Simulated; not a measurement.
# Fe5Ga6Sc, r2SCAN: a self-consistent calculation at fixed positions

Program: an electronic-structure code (development build), plane waves with its own PAW datasets. The cell is a crystal's, with a point defect. It was generated, and needn't be a real material.

## Input

Lengths are in Å, energies in eV and positions fractional. Keys for the starting density, mixing and convergence are left out.

```yaml
crystal:
  lattice:
    - [-0.0129, 0.059412, 4.875795]
    - [4.159878, -4.258104, 2.375961]
    - [4.071668, 4.15913, -2.397674]
  atoms:
    - { symbol: Fe, position: [0.460035, 0.76289, 0.733437] }
    - { symbol: Fe, position: [0.459335, 0.280826, 0.255556] }
    - { symbol: Ga, position: [0.352042, 0.168343, 0.850637] }
    - { symbol: Ga, position: [0.676974, 0.849938, 0.15673] }
    - { symbol: Ga, position: [0.987074, 0.334945, 0.300303] }
    - { symbol: Ga, position: [0.018917, 0.636668, 0.647915] }
    - { symbol: Sc, position: [0.989473, 0.978667, 0.992709] }
    - { symbol: Ga, position: [0.313401, 0.692101, 0.320085] }
    - { symbol: Ga, position: [0.645363, 0.3272, 0.651659] }
    - { symbol: Fe, position: [0.505466, 0.010947, 0.490412] }
    - { symbol: Fe, position: [0.493976, 0.51224, 0.024431] }
    - { symbol: Fe, position: [0.991127, 0.485425, 0.025419] }
kpoints:
  mp_grid: { grid: [4, 3, 3], shift: [0.5, 0.0, 0.5] }
magnetization:
  spin_polarized: false
scf:
  occupations: { method: fermi_dirac }
  lower_state_search: "off"
hamiltonian:
  pseudopotentials: { kind: paw }
  xc: r2scan
basis:
  ecutwfc: 500
```

## Result

- Free energy: -47308.0534 eV per cell, -3942.3378 eV per atom (its zero depends on the PAW datasets)
- Energy extrapolated to zero smearing: -47307.7937 eV per cell
- Valence electrons: 169
- k-points at the start of the run: 18
- Spin: not polarised

Electrons near each atom are the smooth valence density's integral over a sphere (radii in Å: Fe 1.40, Ga 1.40, Sc 1.40). The spheres may overlap, only waves up to 11 Å⁻¹ are summed, and the values aren't ionic charges.

| Atom | Electrons |
|---|---|
| Fe 1 | 15.92 |
| Fe 2 | 16.38 |
| Ga 3 | 12.38 |
| Ga 4 | 12.42 |
| Ga 5 | 12.65 |
| Ga 6 | 12.14 |
| Sc 7 | 9.66 |
| Ga 8 | 12.49 |
| Ga 9 | 12.34 |
| Fe 10 | 15.94 |
| Fe 11 | 16.26 |
| Fe 12 | 16.36 |

Long-wave Fourier components of the smooth valence density, as its integral over the cell times exp(-iG·r), in electrons:

| h k l | d, Å | Re | Im |
|---|---|---|---|
| 0 1 0 | 5.975 | -17.5 | -1.07 |
| 0 0 1 | 5.834 | 12.4 | -8.14 |
| 1 0 0 | 4.270 | -32.0 | -6.30 |
| 0 1 -1 | 4.237 | -4.60 | -5.95 |
| 1 0 -1 | 4.203 | 11.8 | 4.03 |
| 1 1 0 | 4.185 | -14.3 | 4.48 |
| 1 1 -1 | 4.182 | -5.14 | -5.85 |
| 0 1 1 | 4.115 | -25.4 | 4.76 |
| 1 -1 0 | 3.034 | -18.5 | 0.45 |
| 1 0 1 | 2.990 | 11.0 | -2.16 |
| 0 2 0 | 2.987 | -7.03 | 7.94 |
| 1 -1 -1 | 2.987 | 15.9 | 9.67 |
| 1 2 -1 | 2.965 | 0.34 | 2.94 |
| 1 2 0 | 2.944 | -5.83 | 8.42 |

This state isn't known to be the ground state.
